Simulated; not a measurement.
# Rb2B6As2H2F, PBE: a self-consistent calculation at fixed positions

Program: an electronic-structure code (development build), plane waves with its own PAW datasets. The cell is a crystal's, with a point defect. It was generated, and needn't be a real material.

## Input

Lengths are in Å, energies in eV and positions fractional. Keys for the starting density, mixing and convergence are left out.

```yaml
crystal:
  lattice:
    - [-0.380435, 6.483883, 0.008205]
    - [7.943559, 3.143424, -0.040481]
    - [1.075383, -0.016153, -4.113381]
  atoms:
    - { symbol: Rb, position: [0.327882, 0.323809, 0.701807] }
    - { symbol: Rb, position: [0.673107, 0.673769, 0.302118] }
    - { symbol: B, position: [0.796945, 0.377601, 0.903793] }
    - { symbol: B, position: [0.202161, 0.621954, 0.099415] }
    - { symbol: B, position: [0.713464, 0.148931, 0.272666] }
    - { symbol: B, position: [0.276881, 0.849221, 0.728436] }
    - { symbol: B, position: [0.096655, 0.157641, 0.268746] }
    - { symbol: B, position: [0.897575, 0.846184, 0.732552] }
    - { symbol: As, position: [0.87931, 0.232846, 0.136905] }
    - { symbol: As, position: [0.12123, 0.768368, 0.856797] }
    - { symbol: H, position: [0.805794, 0.043622, 0.453649] }
    - { symbol: H, position: [0.188877, 0.958576, 0.543548] }
    - { symbol: F, position: [0.055557, 0.988119, 0.064022] }
kpoints:
  mp_grid: { grid: [3, 3, 5], shift: [0.5, 0.0, 0.0] }
magnetization:
  spin_polarized: false
scf:
  occupations: { method: fermi_dirac, width: 0.0197 }
hamiltonian:
  pseudopotentials: { kind: paw }
  xc: pbe
total_charge: -2
basis:
  ecutwfc: 420
```

## Result

- Free energy: -17953.1808 eV per cell, -1381.0139 eV per atom (its zero depends on the PAW datasets)
- Energy extrapolated to zero smearing: -17953.1735 eV per cell
- Valence electrons: 77
- k-points at the start of the run: 23
- Spin: not polarised

Electrons near each atom are the smooth valence density's integral over a sphere (radii in Å: Rb 1.40, B 1.15, As 1.40, H 0.66, F 0.96). The spheres may overlap, only waves up to 11 Å⁻¹ are summed, and the values aren't ionic charges.

| Atom | Electrons |
|---|---|
| Rb 1 | 7.55 |
| Rb 2 | 7.55 |
| B 3 | 5.31 |
| B 4 | 4.98 |
| B 5 | 4.17 |
| B 6 | 4.69 |
| B 7 | 4.66 |
| B 8 | 4.38 |
| As 9 | 16.96 |
| As 10 | 16.98 |
| H 11 | 0.94 |
| H 12 | 0.93 |
| F 13 | 6.73 |

Long-wave Fourier components of the smooth valence density, as its integral over the cell times exp(-iG·r), in electrons:

| h k l | d, Å | Re | Im |
|---|---|---|---|
| 0 1 0 | 7.840 | 6.79 | 0.41 |
| 1 0 0 | 6.137 | 23.9 | -2.15 |
| 1 1 0 | 5.849 | 24.9 | -1.72 |
| 1 -1 0 | 4.210 | -0.67 | -2.63 |
| 0 0 1 | 4.107 | 17.9 | -2.08 |
| 0 1 1 | 4.098 | -9.28 | -2.22 |
| 1 2 0 | 3.939 | 1.85 | -0.67 |
| 0 2 0 | 3.920 | -24.4 | 1.02 |
| 1 0 -1 | 3.587 | -2.13 | 0.29 |
| 1 1 1 | 3.522 | 0.14 | -3.48 |
| 0 1 -1 | 3.305 | 16.8 | 2.01 |
| 1 -1 -1 | 3.304 | -25.1 | 0.22 |
| 0 2 1 | 3.291 | -26.1 | -1.49 |
| 1 0 1 | 3.263 | 33.9 | -3.45 |

This state isn't known to be the ground state.
